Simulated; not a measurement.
# K2PtCl4, HSE06: a self-consistent calculation at fixed positions

Program: an electronic-structure code (development build), plane waves with its own PAW datasets. The cell is a known structure type with other elements put in, then strained and with its atoms displaced. It was generated, and needn't be a real material.

## Input

Lengths are in Å, energies in eV and positions fractional. Keys for the starting density, mixing and convergence are left out.

```yaml
crystal:
  lattice:
    - [7.345667, 0.091827, 0.062308]
    - [0.091827, 7.386523, 0.020858]
    - [0.039315, 0.013161, 4.543708]
  atoms:
    - { symbol: K, position: [0.008428, 0.492854, 0.50548] }
    - { symbol: K, position: [0.503563, 0.991997, 0.512828] }
    - { symbol: Pt, position: [0.005249, 0.001984, 0.001095] }
    - { symbol: Cl, position: [0.222552, 0.214994, 0.000258] }
    - { symbol: Cl, position: [0.77128, 0.217088, 0.999057] }
    - { symbol: Cl, position: [0.77933, 0.780846, 0.998033] }
    - { symbol: Cl, position: [0.223839, 0.773293, 0.997525] }
kpoints:
  mp_grid: { grid: [2, 1, 2], shift: [0, 0, 0] }
magnetization:
  spin_polarized: false
scf:
  occupations: { method: fermi_dirac }
hamiltonian:
  pseudopotentials: { kind: paw }
  xc: hse06
basis:
  ecutwfc: 420
```

## Result

The hybrid ran on the mesh above. Its free energy and density were then corrected to a 3×3×4 mesh, by adding the change that a PBE run showed between the two meshes.

- Free energy: -19933.0877 eV per cell, -2847.5840 eV per atom (its zero depends on the PAW datasets)
- Valence electrons: 64
- k-points at the start of the run: 4
- Spin: not polarised

Electrons near each atom are the smooth valence density's integral over a sphere (radii in Å: K 1.40, Pt 1.40, Cl 1.28). The spheres may overlap, only waves up to 11 Å⁻¹ are summed, and the values aren't ionic charges.

| Atom | Electrons |
|---|---|
| K 1 | 7.78 |
| K 2 | 7.78 |
| Pt 3 | 17.10 |
| Cl 4 | 6.31 |
| Cl 5 | 6.28 |
| Cl 6 | 6.26 |
| Cl 7 | 6.29 |

Long-wave Fourier components of the smooth valence density, as its integral over the cell times exp(-iG·r), in electrons:

| h k l | d, Å | Re | Im |
|---|---|---|---|
| 0 1 0 | 7.385 | 21.3 | -0.05 |
| 1 0 0 | 7.343 | 20.5 | -0.74 |
| 1 1 0 | 5.273 | 1.71 | -0.39 |
| 1 -1 0 | 5.144 | 1.52 | 0.83 |
| 0 0 1 | 4.543 | 22.0 | 0.84 |
| 1 0 1 | 3.893 | 16.0 | -0.57 |
| 0 1 1 | 3.879 | 16.4 | 0.11 |
| 0 1 -1 | 3.860 | 16.6 | -0.33 |
| 1 0 -1 | 3.834 | 15.9 | 0.12 |
| 0 2 0 | 3.692 | 7.80 | 0.08 |
| 2 0 0 | 3.672 | 7.44 | -1.90 |
| 1 1 1 | 3.470 | 23.9 | -0.82 |
| 1 -1 1 | 3.419 | 23.4 | -2.00 |
| 1 1 -1 | 3.415 | 23.6 | 0.56 |

This state isn't known to be the ground state.
